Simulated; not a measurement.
# S2LaRb, r2SCAN: a self-consistent calculation at fixed positions

Program: an electronic-structure code (development build), plane waves with its own PAW datasets. The cell is a known structure type with other elements put in, at an estimated volume. It was generated, and needn't be a real material.

## Input

Lengths are in Å, energies in eV and positions fractional. Keys for the starting density, mixing and convergence are left out.

```yaml
crystal:
  lattice:
    - [4.268291, 0.0, 0.0]
    - [-2.134146, 3.69645, 0.0]
    - [0.0, -2.464297, 7.6126]
  atoms:
    - { symbol: S, position: [0.2351, 0.4702, 0.7053] }
    - { symbol: S, position: [0.7649, 0.5298, 0.2947] }
    - { symbol: La, position: [0.5, 0.0, 0.5] }
    - { symbol: Rb, position: [0.0, 0.0, 0.0] }
kpoints:
  mp_grid: { grid: [5, 5, 3], shift: [0.0, 0.0, 0.0] }
magnetization:
  spin_polarized: false
scf:
  occupations: { method: fermi_dirac }
  lower_state_search: "off"
hamiltonian:
  pseudopotentials: { kind: paw }
  xc: r2scan
basis:
  ecutwfc: 500
```

## Result

- Free energy: -11363.0190 eV per cell, -2840.7547 eV per atom (its zero depends on the PAW datasets)
- Energy extrapolated to zero smearing: -11363.0190 eV per cell
- Valence electrons: 32
- k-points at the start of the run: 24
- Spin: not polarised

Electrons near each atom are the smooth valence density's integral over a sphere (radii in Å: S 1.32, La 1.40, Rb 1.40). The spheres may overlap, only waves up to 11 Å⁻¹ are summed, and the values aren't ionic charges.

| Atom | Electrons |
|---|---|
| S 1 | 5.38 |
| S 2 | 5.38 |
| La 3 | 8.12 |
| Rb 4 | 7.48 |

Long-wave Fourier components of the smooth valence density, as its integral over the cell times exp(-iG·r), in electrons:

| h k l | d, Å | Re | Im |
|---|---|---|---|
| 0 0 1 | 7.613 | -4.35 | 0.00 |
| 0 0 2 | 3.806 | 4.53 | 0.00 |
| 1 0 0 | 3.649 | 0.63 | 0.00 |
| 1 -1 0 | 3.649 | 0.63 | 0.00 |
| 0 1 -1 | 3.649 | 0.63 | 0.00 |
| 0 1 0 | 3.517 | 3.27 | 0.00 |
| 1 0 -1 | 3.517 | 3.27 | 0.00 |
| 1 -1 1 | 3.517 | 3.27 | 0.00 |
| 1 0 1 | 3.103 | 13.9 | 0.00 |
| 0 1 -2 | 3.103 | 13.9 | 0.00 |
| 1 -1 -1 | 3.103 | 13.9 | 0.00 |
| 1 0 -2 | 2.873 | 2.50 | 0.00 |
| 1 -1 2 | 2.873 | 2.50 | 0.00 |
| 0 1 1 | 2.873 | 2.50 | 0.00 |

This state isn't known to be the ground state.
